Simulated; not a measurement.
# C4B4Tb2, PBE: a self-consistent calculation at fixed positions

Program: an electronic-structure code (development build), plane waves with its own PAW datasets. The cell matches entry 1526163 of the Crystallography Open Database, at 0.993 times its volume per atom.

## Input

Lengths are in Å, energies in eV and positions fractional. Keys for the starting density, mixing and convergence are left out.

```yaml
crystal:
  lattice:
    - [5.341875, 0.0, 0.0]
    - [0.0, 5.341875, 0.0]
    - [0.0, 0.0, 3.580004]
  atoms:
    - { symbol: C, position: [0.1626, 0.6626, 0.5] }
    - { symbol: C, position: [0.3374, 0.1626, 0.5] }
    - { symbol: C, position: [0.8374, 0.3374, 0.5] }
    - { symbol: C, position: [0.6626, 0.8374, 0.5] }
    - { symbol: B, position: [0.3622, 0.8622, 0.5] }
    - { symbol: B, position: [0.1378, 0.3622, 0.5] }
    - { symbol: B, position: [0.6378, 0.1378, 0.5] }
    - { symbol: B, position: [0.8622, 0.6378, 0.5] }
    - { symbol: Tb, position: [0.0, 0.0, 0.0] }
    - { symbol: Tb, position: [0.5, 0.5, 0.0] }
kpoints:
  mp_grid: { grid: [4, 4, 5], shift: [0.0, 0.0, 0.5] }
magnetization:
  spin_polarized: false
scf:
  occupations: { method: fermi_dirac }
  lower_state_search: "off"
hamiltonian:
  pseudopotentials: { kind: paw }
  xc: pbe
basis:
  ecutwfc: 420
```

## Result

- Free energy: -21509.3335 eV per cell, -2150.9333 eV per atom (its zero depends on the PAW datasets)
- Energy extrapolated to zero smearing: -21508.5781 eV per cell
- Valence electrons: 66
- k-points at the start of the run: 18
- Spin: not polarised

Electrons near each atom are the smooth valence density's integral over a sphere (radii in Å: C 1.06, B 1.15, Tb 1.40). The spheres may overlap, only waves up to 11 Å⁻¹ are summed, and the values aren't ionic charges.

| Atom | Electrons |
|---|---|
| C 1 | 4.32 |
| C 2 | 4.32 |
| C 3 | 4.32 |
| C 4 | 4.32 |
| B 5 | 3.83 |
| B 6 | 3.83 |
| B 7 | 3.83 |
| B 8 | 3.83 |
| Tb 9 | 16.99 |
| Tb 10 | 16.99 |

Long-wave Fourier components of the smooth valence density, as its integral over the cell times exp(-iG·r), in electrons:

| h k l | d, Å | Re | Im |
|---|---|---|---|
| 1 1 0 | 3.777 | 20.9 | 0.00 |
| 1 -1 0 | 3.777 | 20.9 | 0.00 |
| 0 0 1 | 3.580 | 8.11 | 0.00 |
| 0 2 0 | 2.671 | 16.3 | 0.00 |
| 2 0 0 | 2.671 | 16.3 | 0.00 |
| 1 1 1 | 2.598 | 24.7 | 0.00 |
| 1 1 -1 | 2.598 | 24.7 | 0.00 |
| 1 -1 1 | 2.598 | 24.7 | 0.00 |
| 1 -1 -1 | 2.598 | 24.7 | 0.00 |
| 1 2 0 | 2.389 | -2.83 | 0.00 |
| 1 -2 0 | 2.389 | 2.83 | 0.00 |
| 2 1 0 | 2.389 | 2.83 | 0.00 |
| 2 -1 0 | 2.389 | -2.83 | 0.00 |
| 0 2 1 | 2.141 | 20.1 | 0.00 |

This state isn't known to be the ground state.
